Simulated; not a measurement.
# CdTiO3, a composed functional: a self-consistent calculation at fixed positions

Program: an electronic-structure code (development build), plane waves with its own PAW datasets. The cell matches entry 1010902 of the Crystallography Open Database, at 0.998 times its volume per atom.

## Input

Lengths are in Å, energies in eV and positions fractional. Keys for the starting density, mixing and convergence are left out.

```yaml
crystal:
  lattice:
    - [3.74743748, 0.0, 0.0]
    - [0.0, 3.74743748, 0.0]
    - [0.0, 0.0, 3.74743748]
  atoms:
    - { symbol: Cd, position: [0.0, 0.0, 0.0] }
    - { symbol: Ti, position: [0.5, 0.5, 0.5], spin: 1.0 }
    - { symbol: O, position: [0.0, 0.0, 0.5] }
    - { symbol: O, position: [0.5, 0.0, 0.0] }
    - { symbol: O, position: [0.0, 0.5, 0.0] }
kpoints:
  mp_grid: { grid: [3, 3, 3], shift: [0, 0, 0] }
magnetization:
  spin_polarized: true
scf:
  occupations: { method: fermi_dirac }
hamiltonian:
  pseudopotentials: { kind: paw }
  xc: { preset: r2scan0, exx: 0.093 }
basis:
  ecutwfc: 500
```

## Result

The hybrid ran on the mesh above. Its free energy and density were then corrected to a 5×5×5 mesh, by adding the change that an r2SCAN run showed between the two meshes.

- Free energy: -12470.1474 eV per cell, -2494.0295 eV per atom (its zero depends on the PAW datasets)
- Valence electrons: 50
- k-points at the start of the run: 4
- Spin: collinear
- Total spin moment of the cell: about 1.5 μB

Electrons near each atom are the smooth valence density's integral over a sphere (radii in Å: Cd 1.40, Ti 1.40, O 0.95). The spheres may overlap, only waves up to 11 Å⁻¹ are summed, and the values aren't ionic charges. The spin moments are the program's own, from other spheres that don't overlap.

| Atom | Electrons | Spin moment, μB |
|---|---|---|
| Cd 1 | 20.85 | 0.05 |
| Ti 2 | 10.30 | 1.62 |
| O 3 | 5.84 | 0.05 |
| O 4 | 5.84 | 0.05 |
| O 5 | 5.84 | 0.05 |

Long-wave Fourier components of the smooth valence density, as the integral over the cell of the density times exp(-iG·r), in electrons:

| h k l | d, Å | Re | Im |
|---|---|---|---|
| 0 0 1 | 3.747 | 11.8 | 0.00 |
| 0 1 0 | 3.747 | 11.8 | 0.00 |
| 1 0 0 | 3.747 | 11.8 | 0.00 |
| 0 1 1 | 2.650 | 14.6 | 0.00 |
| 0 1 -1 | 2.650 | 14.6 | 0.00 |
| 1 0 1 | 2.650 | 14.6 | 0.00 |
| 1 0 -1 | 2.650 | 14.6 | 0.00 |
| 1 1 0 | 2.650 | 14.6 | 0.00 |
| 1 -1 0 | 2.650 | 14.6 | 0.00 |
| 1 1 1 | 2.164 | -5.35 | 0.00 |
| 1 1 -1 | 2.164 | -5.35 | 0.00 |
| 1 -1 1 | 2.164 | -5.35 | 0.00 |
| 1 -1 -1 | 2.164 | -5.35 | 0.00 |
| 0 0 2 | 1.874 | 21.4 | 0.00 |

This state isn't known to be the ground state. The atoms' spin moments are those before the correction to the finer mesh. A hybrid can settle in a wrong state on a partly filled d or f shell, so these values are doubtful.
